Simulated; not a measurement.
# Sc4Cd2Al6, r2SCAN +U: a self-consistent calculation at fixed positions

Program: an electronic-structure code (development build), plane waves with its own PAW datasets. The cell is a known structure type with other elements put in, at an estimated volume. It was generated, and needn't be a real material.

## Input

Lengths are in Å, energies in eV and positions fractional. Keys for the starting density, mixing and convergence are left out.

```yaml
crystal:
  lattice:
    - [6.169373, 0.0, 0.0]
    - [-3.084686, 5.342838, 0.0]
    - [0.0, 0.0, 9.820788]
  atoms:
    - { symbol: Sc, position: [0.3333, 0.6667, 0.05962] }
    - { symbol: Sc, position: [0.6666, 0.3333, 0.55962] }
    - { symbol: Sc, position: [0.3333, 0.6667, 0.44038] }
    - { symbol: Sc, position: [0.6667, 0.3334, 0.94038] }
    - { symbol: Cd, position: [0.0, 0.0, 0.0] }
    - { symbol: Cd, position: [0.0, 0.0, 0.5] }
    - { symbol: Al, position: [0.8336, 0.6672, 0.25] }
    - { symbol: Al, position: [0.1664, 0.8336, 0.75] }
    - { symbol: Al, position: [0.3328, 0.1664, 0.25] }
    - { symbol: Al, position: [0.1664, 0.3328, 0.75] }
    - { symbol: Al, position: [0.8336, 0.1664, 0.25] }
    - { symbol: Al, position: [0.6672, 0.8336, 0.75] }
kpoints:
  mp_grid: { grid: [4, 4, 2], shift: [0.0, 0.0, 0.0] }
magnetization:
  spin_polarized: false
scf:
  occupations: { method: fermi_dirac }
  lower_state_search: "off"
hamiltonian:
  pseudopotentials: { kind: paw }
  xc: r2scan
  hubbard:
    projectors: all-electron-ortho-atomic
    sites: [{ species: Sc, l: d, u_eff: 1.91 }]
basis:
  ecutwfc: 500
```

## Result

- Free energy: -28335.0031 eV per cell, -2361.2503 eV per atom (its zero depends on the PAW datasets)
- Energy extrapolated to zero smearing: -28334.8712 eV per cell
- Valence electrons: 102
- k-points at the start of the run: 14
- Spin: not polarised

Electrons near each atom are the smooth valence density's integral over a sphere (radii in Å: Sc 1.40, Cd 1.40, Al 1.40). The spheres may overlap, only waves up to 11 Å⁻¹ are summed, and the values aren't ionic charges.

| Atom | Electrons |
|---|---|
| Sc 1 | 9.07 |
| Sc 2 | 9.07 |
| Sc 3 | 9.07 |
| Sc 4 | 9.07 |
| Cd 5 | 18.69 |
| Cd 6 | 18.69 |
| Al 7 | 1.73 |
| Al 8 | 1.73 |
| Al 9 | 1.73 |
| Al 10 | 1.73 |
| Al 11 | 1.73 |
| Al 12 | 1.73 |

Eigenvalues of the Hubbard occupation matrices (for one spin):

- Sc 1 3d: 0.14 0.15 0.15 0.16 0.17
- Sc 2 3d: 0.14 0.15 0.15 0.17 0.17
- Sc 3 3d: 0.14 0.15 0.15 0.16 0.17
- Sc 4 3d: 0.14 0.15 0.15 0.17 0.17

Long-wave Fourier components of the smooth valence density, as its integral over the cell times exp(-iG·r), in electrons:

| h k l | d, Å | Re | Im |
|---|---|---|---|
| 1 0 0 | 5.343 | 19.1 | 0.00 |
| 0 1 0 | 5.343 | 19.1 | 0.00 |
| 1 -1 0 | 5.343 | 19.1 | -0.01 |
| 0 0 2 | 4.910 | 49.0 | 0.00 |
| 1 0 1 | 4.693 | -7.80 | 0.00 |
| 1 0 -1 | 4.693 | 7.81 | 0.00 |
| 0 1 1 | 4.693 | 7.80 | 0.00 |
| 0 1 -1 | 4.693 | -7.81 | 0.00 |
| 1 -1 1 | 4.693 | 7.80 | 0.00 |
| 1 -1 -1 | 4.693 | -7.80 | 0.00 |
| 1 0 2 | 3.615 | 18.8 | 0.00 |
| 1 0 -2 | 3.615 | 18.8 | 0.00 |
| 0 1 2 | 3.615 | 18.8 | 0.00 |
| 0 1 -2 | 3.615 | 18.8 | 0.00 |

This state isn't known to be the ground state.
